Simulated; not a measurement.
# HgCu2I4, r2SCAN: a self-consistent calculation at fixed positions

Program: an electronic-structure code (development build), plane waves with its own PAW datasets. The cell is strained, with displaced atoms. It was generated, and needn't be a real material.

## Input

Lengths are in Å, energies in eV and positions fractional. Keys for the starting density, mixing and convergence are left out.

```yaml
crystal:
  lattice:
    - [6.070206, 0.042477, -0.210247]
    - [0.042477, 6.110001, -0.086562]
    - [-0.212149, -0.087345, 5.867887]
  atoms:
    - { symbol: Hg, position: [0.986648, 0.009892, 0.011155] }
    - { symbol: Cu, position: [0.006391, 0.503633, 0.501273] }
    - { symbol: Cu, position: [0.485859, 0.006254, 0.489157] }
    - { symbol: I, position: [0.241148, 0.261738, 0.286689] }
    - { symbol: I, position: [0.258135, 0.731641, 0.740814] }
    - { symbol: I, position: [0.724655, 0.736548, 0.260904] }
    - { symbol: I, position: [0.7475, 0.255779, 0.69572] }
kpoints:
  mp_grid: { grid: [3, 3, 3], shift: [0.5, 0.5, 0.0] }
magnetization:
  spin_polarized: false
scf:
  occupations: { method: fermi_dirac }
  lower_state_search: "off"
hamiltonian:
  pseudopotentials: { kind: paw }
  xc: r2scan
basis:
  ecutwfc: 500
```

## Result

- Free energy: -57203.6211 eV per cell, -8171.9459 eV per atom (its zero depends on the PAW datasets)
- Energy extrapolated to zero smearing: -57203.6207 eV per cell
- Valence electrons: 126
- k-points at the start of the run: 14
- Spin: not polarised

Electrons near each atom are the smooth valence density's integral over a sphere (radii in Å: Hg 1.40, Cu 1.40, I 1.40). The spheres may overlap, only waves up to 11 Å⁻¹ are summed, and the values aren't ionic charges.

| Atom | Electrons |
|---|---|
| Hg 1 | 18.63 |
| Cu 2 | 18.77 |
| Cu 3 | 18.67 |
| I 4 | 15.26 |
| I 5 | 15.16 |
| I 6 | 15.17 |
| I 7 | 15.23 |

Long-wave Fourier components of the smooth valence density, as the integral over the cell of the density times exp(-iG·r), in electrons:

| h k l | d, Å | Re | Im |
|---|---|---|---|
| 0 1 0 | 6.108 | 12.9 | -1.45 |
| 1 0 0 | 6.058 | 15.0 | -0.94 |
| 0 0 1 | 5.855 | -27.7 | -2.68 |
| 1 0 -1 | 4.367 | 14.6 | 1.28 |
| 1 1 0 | 4.328 | -17.0 | -1.74 |
| 0 1 -1 | 4.288 | 16.4 | 7.18 |
| 1 -1 0 | 4.275 | -17.3 | 4.50 |
| 0 1 1 | 4.168 | 15.3 | 2.58 |
| 1 0 1 | 4.069 | 15.8 | 2.56 |
| 1 1 -1 | 3.604 | 47.5 | -44.8 |
| 1 -1 -1 | 3.503 | 44.8 | 47.7 |
| 1 -1 1 | 3.405 | 46.2 | -40.0 |
| 1 1 1 | 3.369 | 40.1 | 43.2 |
| 0 2 0 | 3.054 | 1.46 | -5.27 |

This state isn't known to be the ground state.
